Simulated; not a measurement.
# BeNi, a composed functional: a self-consistent calculation at fixed positions

Program: an electronic-structure code (development build), plane waves with its own PAW datasets. The cell is a known structure type with other elements put in, then strained and with its atoms displaced. It was generated, and needn't be a real material.

## Input

Lengths are in Å, energies in eV and positions fractional. Keys for the starting density, mixing and convergence are left out.

```yaml
crystal:
  lattice:
    - [2.589712, -0.021225, -0.049412]
    - [-0.021225, 2.438237, -0.047219]
    - [-0.049412, -0.047219, 2.623444]
  atoms:
    - { symbol: Be, position: [0.871305, 0.102035, 0.106087] }
    - { symbol: Ni, position: [0.472289, 0.546168, 0.529997] }
kpoints:
  mp_grid: { grid: [7, 7, 7], shift: [0.0, 0.0, 0.0] }
magnetization:
  spin_polarized: false
scf:
  occupations: { method: fermi_dirac }
  lower_state_search: "off"
hamiltonian:
  pseudopotentials: { kind: paw }
  xc: { exchange: r2scan, correlation: pbe }
basis:
  ecutwfc: 500
```

## Result

- Free energy: -5938.2267 eV per cell, -2969.1134 eV per atom (its zero depends on the PAW datasets)
- Energy extrapolated to zero smearing: -5938.2144 eV per cell
- Valence electrons: 20
- k-points at the start of the run: 172
- Spin: not polarised

Electrons near each atom are the smooth valence density's integral over a sphere (radii in Å: Be 1.31, Ni 1.38). The spheres may overlap, only waves up to 11 Å⁻¹ are summed, and the values aren't ionic charges.

| Atom | Electrons |
|---|---|
| Be 1 | 3.12 |
| Ni 2 | 18.46 |

Long-wave Fourier components of the smooth valence density, as its integral over the cell times exp(-iG·r), in electrons:

| h k l | d, Å | Re | Im |
|---|---|---|---|
| 0 0 1 | 2.621 | -12.2 | 2.07 |
| 1 0 0 | 2.588 | -12.2 | -1.83 |
| 0 1 0 | 2.437 | -11.4 | 3.25 |
| 1 0 -1 | 1.878 | 9.21 | 3.50 |
| 0 1 -1 | 1.819 | 9.53 | -0.97 |
| 1 0 1 | 1.807 | 9.52 | -0.14 |
| 1 -1 0 | 1.790 | 8.43 | 4.20 |
| 1 1 0 | 1.758 | 9.19 | -1.08 |
| 0 1 1 | 1.752 | 8.18 | -4.21 |
| 1 1 -1 | 1.498 | -7.85 | -0.63 |
| 1 -1 1 | 1.479 | -7.46 | -2.15 |
| 1 -1 -1 | 1.477 | -6.05 | -4.76 |
| 1 1 1 | 1.425 | -7.07 | 2.24 |
| 0 0 2 | 1.310 | 6.01 | -2.33 |

This state isn't known to be the ground state.
